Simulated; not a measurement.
# Li2Cs4F12Ga2, PBE: a self-consistent calculation at fixed positions

Program: an electronic-structure code (development build), plane waves with its own PAW datasets. The cell is a slab in vacuum. It was generated, and needn't be a real material.

## Input

Lengths are in Å, energies in eV and positions fractional. Keys for the starting density, mixing and convergence are left out.

```yaml
crystal:
  lattice:
    - [5.010494, 0.0, 0.0]
    - [0.007504, -6.148694, 0.0]
    - [0.0, 0.0, 22.368722]
  atoms:
    - { symbol: Li, position: [0.496223, 0.390011, 0.188285] }
    - { symbol: Li, position: [0.493261, 0.903767, 0.423302] }
    - { symbol: Cs, position: [0.286111, 0.395576, 0.032445] }
    - { symbol: Cs, position: [0.244109, 0.887697, 0.264739] }
    - { symbol: Cs, position: [0.737456, 0.897145, 0.110412] }
    - { symbol: Cs, position: [0.738868, 0.404781, 0.34897] }
    - { symbol: F, position: [0.764255, 0.59895, 0.217084] }
    - { symbol: F, position: [0.750362, 0.107828, 0.456882] }
    - { symbol: F, position: [0.754772, 0.394515, 0.120705] }
    - { symbol: F, position: [0.758123, 0.901226, 0.358576] }
    - { symbol: F, position: [0.77194, 0.187444, 0.218505] }
    - { symbol: F, position: [0.764323, 0.687112, 0.458291] }
    - { symbol: F, position: [0.252647, 0.891432, 0.013242] }
    - { symbol: F, position: [0.228097, 0.402167, 0.253139] }
    - { symbol: F, position: [0.237556, 0.189731, 0.156052] }
    - { symbol: F, position: [0.243076, 0.692595, 0.389121] }
    - { symbol: F, position: [0.247286, 0.605016, 0.155105] }
    - { symbol: F, position: [0.213527, 0.094895, 0.389695] }
    - { symbol: Ga, position: [0.999615, 0.416991, 0.189358] }
    - { symbol: Ga, position: [0.999263, 0.91468, 0.429318] }
kpoints:
  mp_grid: { grid: [4, 3, 1], shift: [0.5, 0.0, 0.0] }
magnetization:
  spin_polarized: false
scf:
  occupations: { method: gaussian, width: 0.0211 }
  lower_state_search: "off"
hamiltonian:
  pseudopotentials: { kind: paw }
  xc: pbe
basis:
  ecutwfc: 420
```

## Result

- Free energy: -40378.0168 eV per cell, -2018.9008 eV per atom (its zero depends on the PAW datasets)
- Energy extrapolated to zero smearing: -40378.0168 eV per cell
- Valence electrons: 152
- k-points at the start of the run: 6
- Spin: not polarised

Electrons near each atom are the smooth valence density's integral over a sphere (radii in Å: Li 1.40, Cs 1.40, F 0.96, Ga 1.40). The spheres may overlap, only waves up to 11 Å⁻¹ are summed, and the values aren't ionic charges.

| Atom | Electrons |
|---|---|
| Li 1 | 4.04 |
| Li 2 | 3.69 |
| Cs 3 | 6.69 |
| Cs 4 | 6.71 |
| Cs 5 | 6.70 |
| Cs 6 | 6.71 |
| F 7 | 6.80 |
| F 8 | 6.72 |
| F 9 | 6.72 |
| F 10 | 6.72 |
| F 11 | 6.73 |
| F 12 | 6.67 |
| F 13 | 6.63 |
| F 14 | 6.76 |
| F 15 | 6.73 |
| F 16 | 6.68 |
| F 17 | 6.75 |
| F 18 | 6.74 |
| Ga 19 | 13.73 |
| Ga 20 | 13.03 |

Long-wave Fourier components of the smooth valence density, as its integral over the cell times exp(-iG·r), in electrons:

| h k l | d, Å | Re | Im |
|---|---|---|---|
| 0 0 1 | 22.369 | -4.91 | -100 |
| 0 0 2 | 11.184 | -7.82 | 0.66 |
| 0 0 3 | 7.456 | -20.0 | -30.3 |
| 0 1 0 | 6.149 | -0.20 | 0.85 |
| 0 1 1 | 5.929 | -27.9 | -4.86 |
| 0 1 -1 | 5.929 | -16.1 | -24.3 |
| 0 0 4 | 5.592 | -9.39 | 42.8 |
| 0 1 2 | 5.388 | 5.49 | 43.7 |
| 0 1 -2 | 5.388 | 43.2 | -11.6 |
| 1 0 0 | 5.011 | 20.8 | 0.13 |
| 1 0 1 | 4.889 | -6.34 | -32.7 |
| 1 0 -1 | 4.889 | -8.46 | -2.09 |
| 0 1 3 | 4.744 | 29.9 | -11.1 |
| 0 1 -3 | 4.744 | 1.28 | 33.6 |

This state isn't known to be the ground state.
